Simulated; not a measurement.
# CaAuBi, PBE: a self-consistent calculation at fixed positions

Program: an electronic-structure code (development build), plane waves with its own PAW datasets. The cell matches entry 1510599 of the Crystallography Open Database, at 0.988 times its volume per atom.

## Input

Lengths are in Å, energies in eV and positions fractional. Keys for the starting density, mixing and convergence are left out.

```yaml
crystal:
  lattice:
    - [0.0, 3.41194, 3.41194]
    - [3.41194, 0.0, 3.41194]
    - [3.41194, 3.41194, 0.0]
  atoms:
    - { symbol: Ca, position: [0.0, 0.0, 0.0] }
    - { symbol: Au, position: [0.25, 0.25, 0.25] }
    - { symbol: Bi, position: [0.5, 0.5, 0.5] }
kpoints:
  mp_grid: { grid: [5, 5, 5], shift: [0.0, 0.0, 0.0] }
magnetization:
  spin_polarized: false
scf:
  occupations: { method: fermi_dirac }
  lower_state_search: "off"
hamiltonian:
  pseudopotentials: { kind: paw }
  xc: pbe
basis:
  ecutwfc: 420
```

## Result

- Free energy: -27364.8511 eV per cell, -9121.6170 eV per atom (its zero depends on the PAW datasets)
- Energy extrapolated to zero smearing: -27364.8396 eV per cell
- Valence electrons: 44
- k-points at the start of the run: 10
- Spin: not polarised

Electrons near each atom are the smooth valence density's integral over a sphere (radii in Å: Ca 1.40, Au 1.40, Bi 1.40). The spheres may overlap, only waves up to 11 Å⁻¹ are summed, and the values aren't ionic charges.

| Atom | Electrons |
|---|---|
| Ca 1 | 8.51 |
| Au 2 | 17.94 |
| Bi 3 | 12.92 |

Long-wave Fourier components of the smooth valence density, as the integral over the cell of the density times exp(-iG·r), in electrons:

| h k l | d, Å | Re | Im |
|---|---|---|---|
| 0 0 1 | 3.940 | -3.28 | -14.3 |
| 0 1 0 | 3.940 | -3.28 | -14.3 |
| 1 0 0 | 3.940 | -3.28 | -14.3 |
| 1 1 1 | 3.940 | -3.28 | 14.3 |
| 0 1 1 | 3.412 | 2.18 | 0.00 |
| 1 0 1 | 3.412 | 2.18 | 0.00 |
| 1 1 0 | 3.412 | 2.18 | 0.00 |
| 0 1 -1 | 2.413 | 19.7 | 0.00 |
| 1 0 -1 | 2.413 | 19.7 | 0.00 |
| 1 1 2 | 2.413 | 19.7 | 0.00 |
| 1 2 1 | 2.413 | 19.7 | 0.00 |
| 1 -1 0 | 2.413 | 19.7 | 0.00 |
| 2 1 1 | 2.413 | 19.7 | 0.00 |
| 0 1 2 | 2.058 | -0.83 | 7.29 |

This state isn't known to be the ground state.
